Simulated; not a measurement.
# ScCu, PBE: a self-consistent calculation at fixed positions

Program: an electronic-structure code (development build), plane waves with its own PAW datasets. The cell matches entry 1523972 of the Crystallography Open Database, at 0.995 times its volume per atom.

## Input

Lengths are in Å, energies in eV and positions fractional. Keys for the starting density, mixing and convergence are left out.

```yaml
crystal:
  lattice:
    - [3.250909, 0.0, 0.0]
    - [0.0, 3.250909, 0.0]
    - [0.0, 0.0, 3.250909]
  atoms:
    - { symbol: Sc, position: [0.5, 0.5, 0.5] }
    - { symbol: Cu, position: [0.0, 0.0, 0.0] }
kpoints:
  mp_grid: { grid: [6, 6, 6], shift: [0.5, 0.5, 0.5] }
magnetization:
  spin_polarized: false
scf:
  occupations: { method: fermi_dirac }
  lower_state_search: "off"
hamiltonian:
  pseudopotentials: { kind: paw }
  xc: pbe
basis:
  ecutwfc: 420
```

## Result

- Free energy: -8761.5774 eV per cell, -4380.7887 eV per atom (its zero depends on the PAW datasets)
- Energy extrapolated to zero smearing: -8761.5447 eV per cell
- Valence electrons: 30
- k-points at the start of the run: 10
- Spin: not polarised

Electrons near each atom are the smooth valence density's integral over a sphere (radii in Å: Sc 1.40, Cu 1.40). The spheres may overlap, only waves up to 11 Å⁻¹ are summed, and the values aren't ionic charges.

| Atom | Electrons |
|---|---|
| Sc 1 | 9.57 |
| Cu 2 | 18.51 |

Long-wave Fourier components of the smooth valence density, as its integral over the cell times exp(-iG·r), in electrons:

| h k l | d, Å | Re | Im |
|---|---|---|---|
| 0 0 1 | 3.251 | 8.38 | 0.00 |
| 0 1 0 | 3.251 | 8.38 | 0.00 |
| 1 0 0 | 3.251 | 8.38 | 0.00 |
| 0 1 1 | 2.299 | 17.3 | 0.00 |
| 0 1 -1 | 2.299 | 17.3 | 0.00 |
| 1 0 1 | 2.299 | 17.3 | 0.00 |
| 1 0 -1 | 2.299 | 17.3 | 0.00 |
| 1 1 0 | 2.299 | 17.3 | 0.00 |
| 1 -1 0 | 2.299 | 17.3 | 0.00 |
| 1 1 1 | 1.877 | 6.92 | 0.00 |
| 1 1 -1 | 1.877 | 6.92 | 0.00 |
| 1 -1 1 | 1.877 | 6.92 | 0.00 |
| 1 -1 -1 | 1.877 | 6.92 | 0.00 |
| 0 0 2 | 1.625 | 12.2 | 0.00 |

This state isn't known to be the ground state.
